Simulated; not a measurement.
# TmMg, r2SCAN: a self-consistent calculation at fixed positions

Program: an electronic-structure code (development build), plane waves with its own PAW datasets. The cell matches entry 1523863 of the Crystallography Open Database, at 1.019 times its volume per atom.

## Input

Lengths are in Å, energies in eV and positions fractional. Keys for the starting density, mixing and convergence are left out.

```yaml
crystal:
  lattice:
    - [3.768079, 0.0, 0.0]
    - [0.0, 3.768079, 0.0]
    - [0.0, 0.0, 3.768079]
  atoms:
    - { symbol: Tm, position: [0.5, 0.5, 0.5] }
    - { symbol: Mg, position: [0.0, 0.0, 0.0] }
kpoints:
  mp_grid: { grid: [5, 5, 5], shift: [0.0, 0.0, 0.0] }
magnetization:
  spin_polarized: false
scf:
  occupations: { method: gaussian, width: 0.1393 }
hamiltonian:
  pseudopotentials: { kind: paw }
  xc: r2scan
basis:
  ecutwfc: 500
```

## Result

- Free energy: -14848.5050 eV per cell, -7424.2525 eV per atom (its zero depends on the PAW datasets)
- Energy extrapolated to zero smearing: -14848.4424 eV per cell
- Valence electrons: 33
- k-points at the start of the run: 63 (the crystal's symmetry wasn't imposed)
- Spin: not polarised

Electrons near each atom are the smooth valence density's integral over a sphere (radii in Å: Tm 1.40, Mg 1.40). The spheres may overlap, only waves up to 11 Å⁻¹ are summed, and the values aren't ionic charges.

| Atom | Electrons |
|---|---|
| Tm 1 | 20.86 |
| Mg 2 | 8.96 |

Long-wave Fourier components of the smooth valence density, as its integral over the cell times exp(-iG·r), in electrons:

| h k l | d, Å | Re | Im |
|---|---|---|---|
| 0 0 1 | 3.768 | -9.81 | 0.00 |
| 0 1 0 | 3.768 | -9.81 | 0.00 |
| 1 0 0 | 3.768 | -9.81 | 0.00 |
| 0 1 1 | 2.664 | 21.4 | 0.00 |
| 0 1 -1 | 2.664 | 21.4 | 0.00 |
| 1 0 1 | 2.664 | 21.4 | 0.00 |
| 1 0 -1 | 2.664 | 21.4 | 0.00 |
| 1 1 0 | 2.664 | 21.4 | 0.00 |
| 1 -1 0 | 2.664 | 21.4 | 0.00 |
| 1 1 1 | 2.175 | -6.71 | 0.00 |
| 1 1 -1 | 2.175 | -6.71 | 0.00 |
| 1 -1 1 | 2.175 | -6.71 | 0.00 |
| 1 -1 -1 | 2.175 | -6.71 | 0.00 |
| 0 0 2 | 1.884 | 16.6 | 0.00 |

This state isn't known to be the ground state.
